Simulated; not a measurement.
# Co4Ta2, PBE: a self-consistent calculation at fixed positions

Program: an electronic-structure code (development build), plane waves with its own PAW datasets. The cell is strained, with displaced atoms. It was generated, and needn't be a real material.

## Input

Lengths are in Å, energies in eV and positions fractional. Keys for the starting density, mixing and convergence are left out.

```yaml
crystal:
  lattice:
    - [-0.009691, 3.398415, 3.393211]
    - [3.387026, 0.004881, 3.378639]
    - [3.393018, 3.389835, -0.001111]
  atoms:
    - { symbol: Co, position: [0.635587, 0.605046, 0.60206] }
    - { symbol: Co, position: [0.141136, 0.638125, 0.600478] }
    - { symbol: Co, position: [0.645415, 0.626859, 0.119831] }
    - { symbol: Co, position: [0.633408, 0.108621, 0.610411] }
    - { symbol: Ta, position: [0.013956, 0.981835, 0.012159] }
    - { symbol: Ta, position: [0.250236, 0.247762, 0.251964] }
kpoints:
  mp_grid: { grid: [5, 5, 5], shift: [0.0, 0.5, 0.0] }
magnetization:
  spin_polarized: false
scf:
  occupations: { method: fermi_dirac, width: 0.0105 }
  lower_state_search: "off"
hamiltonian:
  pseudopotentials: { kind: paw }
  xc: pbe
basis:
  ecutwfc: 420
```

## Result

- Free energy: -40370.2075 eV per cell, -6728.3679 eV per atom (its zero depends on the PAW datasets)
- Energy extrapolated to zero smearing: -40370.2049 eV per cell
- Valence electrons: 94
- k-points at the start of the run: 63
- Spin: not polarised

Electrons near each atom are the smooth valence density's integral over a sphere (radii in Å: Co 1.39, Ta 1.40). The spheres may overlap, only waves up to 11 Å⁻¹ are summed, and the values aren't ionic charges.

| Atom | Electrons |
|---|---|
| Co 1 | 17.27 |
| Co 2 | 17.26 |
| Co 3 | 17.26 |
| Co 4 | 17.22 |
| Ta 5 | 11.24 |
| Ta 6 | 11.24 |

Long-wave Fourier components of the smooth valence density, as its integral over the cell times exp(-iG·r), in electrons:

| h k l | d, Å | Re | Im |
|---|---|---|---|
| 1 0 0 | 3.928 | -10.0 | 12.1 |
| 0 0 1 | 3.915 | -14.9 | 7.01 |
| 1 1 1 | 3.913 | -13.5 | -10.0 |
| 0 1 0 | 3.906 | -10.7 | 13.1 |
| 0 1 1 | 3.395 | 1.65 | 0.54 |
| 1 0 1 | 3.392 | 2.04 | -1.17 |
| 1 1 0 | 3.386 | 0.70 | 0.02 |
| 1 0 -1 | 2.403 | 9.67 | 0.68 |
| 2 1 1 | 2.401 | 9.30 | -2.31 |
| 1 -1 0 | 2.401 | 9.25 | -2.51 |
| 1 1 2 | 2.398 | 9.75 | 0.33 |
| 1 2 1 | 2.392 | 10.2 | -8.40 |
| 0 1 -1 | 2.392 | 9.04 | -1.39 |
| 1 -1 -1 | 2.050 | 19.0 | 15.3 |

This state isn't known to be the ground state.
